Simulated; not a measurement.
# Fe6As6Ce, a composed functional: a self-consistent calculation at fixed positions

Program: an electronic-structure code (development build), plane waves with its own PAW datasets. The cell is a known structure type with other elements put in, at an estimated volume. It was generated, and needn't be a real material.

## Input

Lengths are in Å, energies in eV and positions fractional. Keys for the starting density, mixing and convergence are left out.

```yaml
crystal:
  lattice:
    - [0.0, 0.0, 5.235986]
    - [4.406528, -4.501652, 2.617993]
    - [4.406528, 4.501652, -2.617993]
  atoms:
    - { symbol: Fe, position: [0.5, 0.757, 0.757] }
    - { symbol: Fe, position: [0.5, 0.243, 0.243] }
    - { symbol: As, position: [0.335, 0.165, 0.835] }
    - { symbol: As, position: [0.665, 0.835, 0.165] }
    - { symbol: As, position: [0.0, 0.336, 0.336] }
    - { symbol: As, position: [0.0, 0.664, 0.664] }
    - { symbol: Ce, position: [0.0, 0.0, 0.0] }
    - { symbol: As, position: [0.345, 0.655, 0.345] }
    - { symbol: As, position: [0.655, 0.345, 0.655] }
    - { symbol: Fe, position: [0.5, 0.0, 0.5] }
    - { symbol: Fe, position: [0.0, 0.0, 0.5] }
    - { symbol: Fe, position: [0.5, 0.5, 0.0] }
    - { symbol: Fe, position: [0.0, 0.5, 0.0] }
kpoints:
  mp_grid: { grid: [4, 3, 3], shift: [0.5, 0.5, 0.5] }
magnetization:
  spin_polarized: false
scf:
  occupations: { method: fermi_dirac }
  lower_state_search: standard
hamiltonian:
  pseudopotentials: { kind: paw }
  xc: { exchange: r2scan, correlation: pbe }
basis:
  ecutwfc: 500
```

## Result

- Free energy: -62679.1790 eV per cell, -4821.4753 eV per atom (its zero depends on the PAW datasets)
- Energy extrapolated to zero smearing: -62678.7456 eV per cell
- Valence electrons: 198
- k-points at the start of the run: 12
- Spin: not polarised

Electrons near each atom are the smooth valence density's integral over a sphere (radii in Å: Fe 1.40, As 1.40, Ce 1.40). The spheres may overlap, only waves up to 11 Å⁻¹ are summed, and the values aren't ionic charges.

| Atom | Electrons |
|---|---|
| Fe 1 | 15.69 |
| Fe 2 | 15.69 |
| As 3 | 14.16 |
| As 4 | 14.16 |
| As 5 | 14.00 |
| As 6 | 14.00 |
| Ce 7 | 9.34 |
| As 8 | 14.04 |
| As 9 | 14.04 |
| Fe 10 | 15.63 |
| Fe 11 | 15.63 |
| Fe 12 | 15.63 |
| Fe 13 | 15.63 |

Long-wave Fourier components of the smooth valence density, as its integral over the cell times exp(-iG·r), in electrons:

| h k l | d, Å | Re | Im |
|---|---|---|---|
| 0 0 1 | 6.298 | -4.59 | 0.00 |
| 0 1 0 | 6.298 | -4.59 | 0.00 |
| 1 0 0 | 4.526 | -21.5 | 0.00 |
| 1 1 -1 | 4.526 | -21.5 | 0.00 |
| 0 1 -1 | 4.502 | -16.0 | 0.00 |
| 1 0 -1 | 4.502 | -6.37 | 0.00 |
| 1 1 0 | 4.502 | -6.37 | 0.00 |
| 0 1 1 | 4.407 | -36.5 | 0.00 |
| 1 0 1 | 3.183 | -4.49 | 0.00 |
| 1 1 -2 | 3.183 | -4.49 | 0.00 |
| 1 2 -1 | 3.183 | -4.49 | 0.00 |
| 1 -1 0 | 3.183 | -4.49 | 0.00 |
| 1 0 -2 | 3.157 | -3.54 | 0.00 |
| 1 1 1 | 3.157 | -3.54 | 0.00 |

This state isn't known to be the ground state.
